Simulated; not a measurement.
# Zn12Se11, PBE: a self-consistent calculation at fixed positions

Program: an electronic-structure code (development build), plane waves with its own PAW datasets. The cell is a crystal's, with a point defect. It was generated, and needn't be a real material.

## Input

Lengths are in Å, energies in eV and positions fractional. Keys for the starting density, mixing and convergence are left out.

```yaml
crystal:
  lattice:
    - [0.0, 5.73203599, 5.73203599]
    - [5.73203599, 0.0, 5.73203599]
    - [8.59805399, 8.59805399, 0.0]
  atoms:
    - { symbol: Zn, position: [0.0, 0.0, 0.0] }
    - { symbol: Zn, position: [0.0, 0.0, 0.333333333] }
    - { symbol: Zn, position: [0.0, 0.0, 0.666666667] }
    - { symbol: Zn, position: [0.0, 0.5, 0.0] }
    - { symbol: Zn, position: [0.0, 0.5, 0.333333333] }
    - { symbol: Zn, position: [0.0, 0.5, 0.666666667], spin: 0.25 }
    - { symbol: Zn, position: [0.5, 0.0, 0.0] }
    - { symbol: Zn, position: [0.5, 0.0, 0.333333333] }
    - { symbol: Zn, position: [0.5, 0.0, 0.666666667], spin: 0.25 }
    - { symbol: Zn, position: [0.5, 0.5, 0.0], spin: 0.25 }
    - { symbol: Zn, position: [0.5, 0.5, 0.333333333] }
    - { symbol: Zn, position: [0.5, 0.5, 0.666666667], spin: 0.25 }
    - { symbol: Se, position: [0.125, 0.125, 0.083333333] }
    - { symbol: Se, position: [0.125, 0.125, 0.416666667] }
    - { symbol: Se, position: [0.125, 0.125, 0.75] }
    - { symbol: Se, position: [0.125, 0.625, 0.083333333] }
    - { symbol: Se, position: [0.125, 0.625, 0.416666667] }
    - { symbol: Se, position: [0.125, 0.625, 0.75] }
    - { symbol: Se, position: [0.625, 0.125, 0.083333333] }
    - { symbol: Se, position: [0.625, 0.125, 0.416666667] }
    - { symbol: Se, position: [0.625, 0.125, 0.75] }
    - { symbol: Se, position: [0.625, 0.625, 0.083333333] }
    - { symbol: Se, position: [0.625, 0.625, 0.416666667] }
kpoints:
  mp_grid: { grid: [3, 3, 2], shift: [0.5, 0.5, 0.5] }
magnetization:
  spin_polarized: true
scf:
  occupations: { method: gaussian, width: 0.0374 }
hamiltonian:
  pseudopotentials: { kind: paw }
  xc: pbe
basis:
  ecutwfc: 420
total_charge: 1
```

## Result

- Free energy: -100008.2907 eV per cell, -4348.1866 eV per atom (its zero depends on the PAW datasets)
- Energy extrapolated to zero smearing: -100008.2894 eV per cell
- Valence electrons: 319
- k-points at the start of the run: 6
- Spin: collinear, with every site's spin moment under 0.01 μB

Electrons near each atom are the smooth valence density's integral over a sphere (radii in Å: Zn 1.40, Se 1.40). The spheres may overlap, only waves up to 11 Å⁻¹ are summed, and the values aren't ionic charges.

| Atom | Electrons |
|---|---|
| Zn 1 | 11.25 |
| Zn 2 | 11.25 |
| Zn 3 | 11.24 |
| Zn 4 | 11.25 |
| Zn 5 | 11.25 |
| Zn 6 | 11.08 |
| Zn 7 | 11.25 |
| Zn 8 | 11.25 |
| Zn 9 | 11.08 |
| Zn 10 | 11.08 |
| Zn 11 | 11.24 |
| Zn 12 | 11.08 |
| Se 13 | 15.09 |
| Se 14 | 15.09 |
| Se 15 | 15.06 |
| Se 16 | 15.07 |
| Se 17 | 15.07 |
| Se 18 | 15.06 |
| Se 19 | 15.07 |
| Se 20 | 15.07 |
| Se 21 | 15.06 |
| Se 22 | 15.07 |
| Se 23 | 15.07 |

Long-wave Fourier components of the smooth valence density, as its integral over the cell times exp(-iG·r), in electrons:

| h k l | d, Å | Re | Im |
|---|---|---|---|
| 0 0 1 | 9.928 | 0.00 | -15.5 |
| 1 1 1 | 7.020 | -14.9 | 0.01 |
| 0 1 1 | 6.619 | 10.4 | 10.4 |
| 1 0 1 | 6.619 | 10.4 | 10.4 |
| 0 1 0 | 6.619 | 10.5 | -10.4 |
| 1 0 0 | 6.619 | 10.5 | -10.4 |
| 1 1 2 | 5.732 | -0.04 | -14.3 |
| 1 1 0 | 5.732 | 0.00 | 14.3 |
| 0 0 2 | 4.964 | 13.9 | 0.06 |
| 0 1 2 | 4.816 | -9.64 | 9.64 |
| 1 0 2 | 4.816 | -9.64 | 9.64 |
| 0 1 -1 | 4.816 | -9.62 | -9.66 |
| 1 0 -1 | 4.816 | -9.62 | -9.66 |
| 1 1 3 | 4.053 | 12.8 | -0.01 |

This state isn't known to be the ground state.
